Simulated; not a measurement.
# BeTe, PBE: a self-consistent calculation at fixed positions

Program: an electronic-structure code (development build), plane waves with its own PAW datasets. The cell is a known structure type with other elements put in, then strained and with its atoms displaced. It was generated, and needn't be a real material.

## Input

Lengths are in Å, energies in eV and positions fractional. Keys for the starting density, mixing and convergence are left out.

```yaml
crystal:
  lattice:
    - [0.001219, 2.768156, 2.785825]
    - [2.720453, 0.006674, 2.78037]
    - [2.702709, 2.744957, 0.024418]
  atoms:
    - { symbol: Be, position: [0.002075, 0.938455, 0.000516] }
    - { symbol: Te, position: [0.223279, 0.252703, 0.290685] }
kpoints:
  mp_grid: { grid: [6, 6, 6], shift: [0.5, 0.0, 0.0] }
magnetization:
  spin_polarized: false
scf:
  occupations: { method: fermi_dirac, width: 0.0406 }
  lower_state_search: "off"
hamiltonian:
  pseudopotentials: { kind: paw }
  xc: pbe
basis:
  ecutwfc: 420
```

## Result

- Free energy: -7073.0083 eV per cell, -3536.5041 eV per atom (its zero depends on the PAW datasets)
- Energy extrapolated to zero smearing: -7073.0083 eV per cell
- Valence electrons: 18
- k-points at the start of the run: 108
- Spin: not polarised

Electrons near each atom are the smooth valence density's integral over a sphere (radii in Å: Be 1.31, Te 1.40). The spheres may overlap, only waves up to 11 Å⁻¹ are summed, and the values aren't ionic charges.

| Atom | Electrons |
|---|---|
| Be 1 | 2.19 |
| Te 2 | 14.39 |

Long-wave Fourier components of the smooth valence density, as its integral over the cell times exp(-iG·r), in electrons:

| h k l | d, Å | Re | Im |
|---|---|---|---|
| 1 1 1 | 3.181 | 1.66 | 10.1 |
| 1 0 0 | 3.180 | 2.32 | -9.77 |
| 0 1 0 | 3.172 | 0.46 | -9.65 |
| 0 0 1 | 3.144 | -1.82 | -9.51 |
| 1 1 0 | 2.771 | -8.25 | -1.15 |
| 1 0 1 | 2.753 | -8.23 | 0.76 |
| 0 1 1 | 2.711 | -7.87 | 2.48 |
| 2 1 1 | 1.964 | 5.90 | 0.41 |
| 1 2 1 | 1.944 | 5.70 | -0.65 |
| 0 1 -1 | 1.942 | 5.50 | 1.33 |
| 1 -1 0 | 1.938 | 5.60 | 1.03 |
| 1 0 -1 | 1.931 | 5.20 | 2.32 |
| 1 1 2 | 1.926 | 5.33 | -1.96 |
| 2 2 1 | 1.674 | 0.13 | -4.56 |

This state isn't known to be the ground state.
